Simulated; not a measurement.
# Sb4La4, PBE: a self-consistent calculation at fixed positions

Program: an electronic-structure code (development build), plane waves with its own PAW datasets. The cell is a known structure type with other elements put in, at an estimated volume. It was generated, and needn't be a real material.

## Input

Lengths are in Å, energies in eV and positions fractional. Keys for the starting density, mixing and convergence are left out.

```yaml
crystal:
  lattice:
    - [4.930728, 0.0, 0.0]
    - [2.465364, -7.444221, 0.0]
    - [0.0, 0.0, -7.294969]
  atoms:
    - { symbol: Sb, position: [0.40206, 0.19588, 0.44428] }
    - { symbol: Sb, position: [0.59794, 0.80412, 0.94428] }
    - { symbol: Sb, position: [0.59794, 0.80412, 0.55572] }
    - { symbol: Sb, position: [0.40206, 0.19588, 0.05572] }
    - { symbol: La, position: [0.04827, 0.90346, 0.25] }
    - { symbol: La, position: [0.95173, 0.09654, 0.75] }
    - { symbol: La, position: [0.22565, 0.5487, 0.75] }
    - { symbol: La, position: [0.77435, 0.4513, 0.25] }
kpoints:
  mp_grid: { grid: [4, 3, 3], shift: [0.0, 0.5, 0.5] }
magnetization:
  spin_polarized: false
scf:
  occupations: { method: fermi_dirac }
  lower_state_search: "off"
hamiltonian:
  pseudopotentials: { kind: paw }
  xc: pbe
basis:
  ecutwfc: 420
```

## Result

- Free energy: -50945.0651 eV per cell, -6368.1331 eV per atom (its zero depends on the PAW datasets)
- Energy extrapolated to zero smearing: -50944.9309 eV per cell
- Valence electrons: 104
- k-points at the start of the run: 14
- Spin: not polarised

Electrons near each atom are the smooth valence density's integral over a sphere (radii in Å: Sb 1.40, La 1.40). The spheres may overlap, only waves up to 11 Å⁻¹ are summed, and the values aren't ionic charges.

| Atom | Electrons |
|---|---|
| Sb 1 | 13.17 |
| Sb 2 | 13.17 |
| Sb 3 | 13.17 |
| Sb 4 | 13.17 |
| La 5 | 8.18 |
| La 6 | 8.18 |
| La 7 | 8.15 |
| La 8 | 8.15 |

Long-wave Fourier components of the smooth valence density, as its integral over the cell times exp(-iG·r), in electrons:

| h k l | d, Å | Re | Im |
|---|---|---|---|
| 0 1 0 | 7.444 | 15.7 | 0.00 |
| 0 1 1 | 5.210 | -11.8 | 0.00 |
| 0 1 -1 | 5.210 | 11.8 | 0.00 |
| 1 0 0 | 4.681 | -23.2 | 0.00 |
| 1 1 0 | 4.681 | -23.2 | 0.00 |
| 1 0 1 | 3.939 | -0.55 | 0.00 |
| 1 0 -1 | 3.939 | 0.55 | 0.00 |
| 1 1 1 | 3.939 | 0.54 | 0.00 |
| 1 1 -1 | 3.939 | -0.54 | 0.00 |
| 0 2 0 | 3.722 | -19.8 | 0.00 |
| 0 0 2 | 3.647 | 10.4 | 0.00 |
| 1 2 0 | 3.498 | 12.7 | 0.00 |
| 1 -1 0 | 3.498 | 12.7 | 0.00 |
| 0 2 1 | 3.316 | 5.81 | 0.00 |

This state isn't known to be the ground state.
